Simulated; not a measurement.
# K, r2SCANh: a self-consistent calculation at fixed positions

Program: an electronic-structure code (development build), plane waves with its own PAW datasets. The cell is a known structure type with other elements put in, at an estimated volume. It was generated, and needn't be a real material.

## Input

Lengths are in Å, energies in eV and positions fractional. Keys for the starting density, mixing and convergence are left out.

```yaml
crystal:
  lattice:
    - [-2.891971, 2.891971, 2.891971]
    - [2.891971, -2.891971, 2.891971]
    - [2.891971, 2.891971, -2.891971]
  atoms:
    - { symbol: K, position: [0.0, 0.0, 0.0] }
kpoints:
  mp_grid: { grid: [3, 3, 3], shift: [0, 0, 0] }
magnetization:
  spin_polarized: false
scf:
  occupations: { method: gaussian, width: 0.127 }
hamiltonian:
  pseudopotentials: { kind: paw }
  xc: r2scanh
basis:
  ecutwfc: 500
```

## Result

The hybrid ran on the mesh above. Its free energy and density were then corrected to a 5×5×5 mesh, by adding the change that an r2SCAN run showed between the two meshes.

- Free energy: -1542.4186 eV per cell, -1542.4186 eV per atom (its zero depends on the PAW datasets)
- Valence electrons: 9
- k-points at the start of the run: 4
- Spin: not polarised

Electrons near each atom are the smooth valence density's integral over a sphere (radii in Å: K 1.40). The spheres may overlap, only waves up to 11 Å⁻¹ are summed, and the values aren't ionic charges.

| Atom | Electrons |
|---|---|
| K 1 | 7.78 |

Long-wave Fourier components of the smooth valence density, as its integral over the cell times exp(-iG·r), in electrons:

| h k l | d, Å | Re | Im |
|---|---|---|---|
| 0 0 1 | 4.090 | 6.21 | 0.00 |
| 0 1 0 | 4.090 | 6.21 | 0.00 |
| 0 1 -1 | 4.090 | 6.21 | 0.00 |
| 1 0 0 | 4.090 | 6.21 | 0.00 |
| 1 0 -1 | 4.090 | 6.21 | 0.00 |
| 1 -1 0 | 4.090 | 6.21 | 0.00 |
| 1 1 -1 | 2.892 | 4.91 | 0.00 |
| 1 -1 1 | 2.892 | 4.91 | 0.00 |
| 1 -1 -1 | 2.892 | 4.91 | 0.00 |
| 0 1 1 | 2.361 | 3.89 | 0.00 |
| 0 1 -2 | 2.361 | 3.89 | 0.00 |
| 0 2 -1 | 2.361 | 3.89 | 0.00 |
| 1 0 1 | 2.361 | 3.89 | 0.00 |
| 1 1 0 | 2.361 | 3.89 | 0.00 |

This state isn't known to be the ground state.
